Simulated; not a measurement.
# DyPt3, r2SCAN: a self-consistent calculation at fixed positions

Program: an electronic-structure code (development build), plane waves with its own PAW datasets. The cell is a known structure type with other elements put in, then strained and with its atoms displaced. It was generated, and needn't be a real material.

## Input

Lengths are in Å, energies in eV and positions fractional. Keys for the starting density, mixing and convergence are left out.

```yaml
crystal:
  lattice:
    - [3.985404, 0.013724, -0.061788]
    - [0.013724, 4.021305, 0.024639]
    - [-0.061788, 0.024639, 3.965633]
  atoms:
    - { symbol: Dy, position: [0.004841, 0.985825, 0.029933] }
    - { symbol: Pt, position: [0.027125, 0.477542, 0.493531] }
    - { symbol: Pt, position: [0.479532, 0.986723, 0.49803] }
    - { symbol: Pt, position: [0.496602, 0.506525, 0.98614] }
kpoints:
  mp_grid: { grid: [5, 5, 5], shift: [0.0, 0.5, 0.5] }
magnetization:
  spin_polarized: false
scf:
  occupations: { method: fermi_dirac }
  lower_state_search: standard
hamiltonian:
  pseudopotentials: { kind: paw }
  xc: r2scan
basis:
  ecutwfc: 500
```

## Result

- Free energy: -48227.0233 eV per cell, -12056.7558 eV per atom (its zero depends on the PAW datasets)
- Energy extrapolated to zero smearing: -48226.8726 eV per cell
- Valence electrons: 74
- k-points at the start of the run: 63
- Spin: not polarised

Electrons near each atom are the smooth valence density's integral over a sphere (radii in Å: Dy 1.40, Pt 1.40). The spheres may overlap, only waves up to 11 Å⁻¹ are summed, and the values aren't ionic charges.

| Atom | Electrons |
|---|---|
| Dy 1 | 18.27 |
| Pt 2 | 17.23 |
| Pt 3 | 17.24 |
| Pt 4 | 17.20 |

Long-wave Fourier components of the smooth valence density, as the integral over the cell of the density times exp(-iG·r), in electrons:

| h k l | d, Å | Re | Im |
|---|---|---|---|
| 0 1 0 | 4.021 | 1.63 | 1.12 |
| 1 0 0 | 3.984 | 1.50 | -4.74 |
| 0 0 1 | 3.964 | 1.30 | -2.37 |
| 1 0 -1 | 2.855 | 1.79 | 5.98 |
| 0 1 1 | 2.841 | 1.59 | -0.79 |
| 1 1 0 | 2.840 | 1.97 | -1.40 |
| 1 -1 0 | 2.820 | 2.15 | 1.87 |
| 0 1 -1 | 2.805 | 1.37 | 4.90 |
| 1 0 1 | 2.767 | 1.53 | -0.96 |
| 1 -1 -1 | 2.332 | 34.0 | -2.04 |
| 1 1 -1 | 2.324 | 33.8 | 2.64 |
| 1 1 1 | 2.294 | 33.5 | 1.12 |
| 1 -1 1 | 2.265 | 32.4 | -3.43 |
| 0 2 0 | 2.010 | 27.4 | 3.86 |

This state isn't known to be the ground state. Spin polarisation was switched off, and a magnetic state may lie much lower.
